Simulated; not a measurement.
# O2NiGd, r2SCAN +U with spin-orbit coupling: a self-consistent calculation at fixed positions

Program: an electronic-structure code (development build), plane waves with its own PAW datasets. The cell is a known structure type with other elements put in, then strained and with its atoms displaced. It was generated, and needn't be a real material.

## Input

Lengths are in Å, energies in eV and positions fractional. Keys for the starting density, mixing and convergence are left out.

```yaml
crystal:
  lattice:
    - [0.041869, 3.100997, 0.004893]
    - [2.720254, -1.511484, 0.060555]
    - [-0.830408, 1.531185, -5.398188]
  atoms:
    - { symbol: O, position: [0.238805, 0.72162, 0.196193] }
    - { symbol: O, position: [0.651396, 0.230702, 0.808117] }
    - { symbol: Ni, position: [0.013546, 0.040702, 0.031895], spin: 2, spin_axis: [-0.1464, 0.26994, -0.95168] }
    - { symbol: Gd, position: [0.477073, 0.538187, 0.528664], spin: -7, spin_axis: [-0.1464, 0.26994, -0.95168] }
kpoints:
  mp_grid: { grid: [7, 7, 4], shift: [0.5, 0.0, 0.0] }
magnetization:
  noncollinear: true
  spin_orbit: true
scf:
  occupations: { method: fermi_dirac }
hamiltonian:
  pseudopotentials: { kind: paw_fr }
  xc: r2scan
  hubbard:
    projectors: all-electron-ortho-atomic
    sites:
      - { species: Gd, l: f, u_eff: 6.98 }
      - { species: Ni, l: d, u_eff: 5.98 }
basis:
  ecutwfc: 500
```

## Result

- Free energy: -16309.0280 eV per cell, -4077.2570 eV per atom (its zero depends on the PAW datasets)
- Energy extrapolated to zero smearing: -16309.0213 eV per cell
- Valence electrons: 48
- k-points at the start of the run: 196
- Spin: spinor wavefunctions
- Total spin moment of the cell: about (0.9, -1.6, 5.6) μB

Electrons near each atom are the smooth valence density's integral over a sphere (radii in Å: O 0.95, Ni 1.38, Gd 1.40). The spheres may overlap, only waves up to 11 Å⁻¹ are summed, and the values aren't ionic charges. The spin moments are the program's own, under a smooth weight round each atom that overlaps its neighbours', so an atom can show some of a neighbour's spin and they needn't add up to the total.

| Atom | Electrons | Spin moment (x, y, z), μB |
|---|---|---|
| O 1 | 5.79 | -0.03, 0.04, -0.16 |
| O 2 | 5.79 | 0.01, -0.01, 0.04 |
| Ni 3 | 17.80 | -0.25, 0.46, -1.63 |
| Gd 4 | 16.05 | 1.03, -1.90, 6.70 |

Eigenvalues of the Hubbard occupation matrices (spin and orbital together):

- Ni 3 3d: 0.11 0.13 0.99 0.99 0.99 1.00 1.00 1.00 1.00 1.00
- Gd 4 4f: 0.00 0.00 0.00 0.00 0.01 0.01 0.01 1.00 1.00 1.00 1.00 1.00 1.00 1.00

Long-wave Fourier components of the smooth valence density, as its integral over the cell times exp(-iG·r), in electrons:

| h k l | d, Å | Re | Im |
|---|---|---|---|
| 0 0 1 | 5.380 | 5.18 | -0.63 |
| 0 1 0 | 2.697 | 2.95 | -1.02 |
| 1 0 0 | 2.696 | 1.22 | -3.22 |
| 0 0 2 | 2.690 | 14.2 | -8.15 |
| 1 -1 1 | 2.633 | 3.20 | -2.30 |
| 0 1 -1 | 2.604 | 13.9 | -2.53 |
| 1 0 1 | 2.581 | 13.3 | -6.49 |
| 1 -1 0 | 2.530 | 12.8 | 3.91 |
| 1 0 -1 | 2.270 | 24.2 | 5.86 |
| 0 1 1 | 2.255 | 23.9 | -7.27 |
| 1 -1 2 | 2.228 | 25.0 | -1.34 |
| 0 1 -2 | 2.101 | -0.16 | 0.04 |
| 1 0 2 | 2.077 | 0.33 | -4.46 |
| 1 -1 -1 | 2.052 | 0.53 | -0.48 |

This state isn't known to be the ground state.
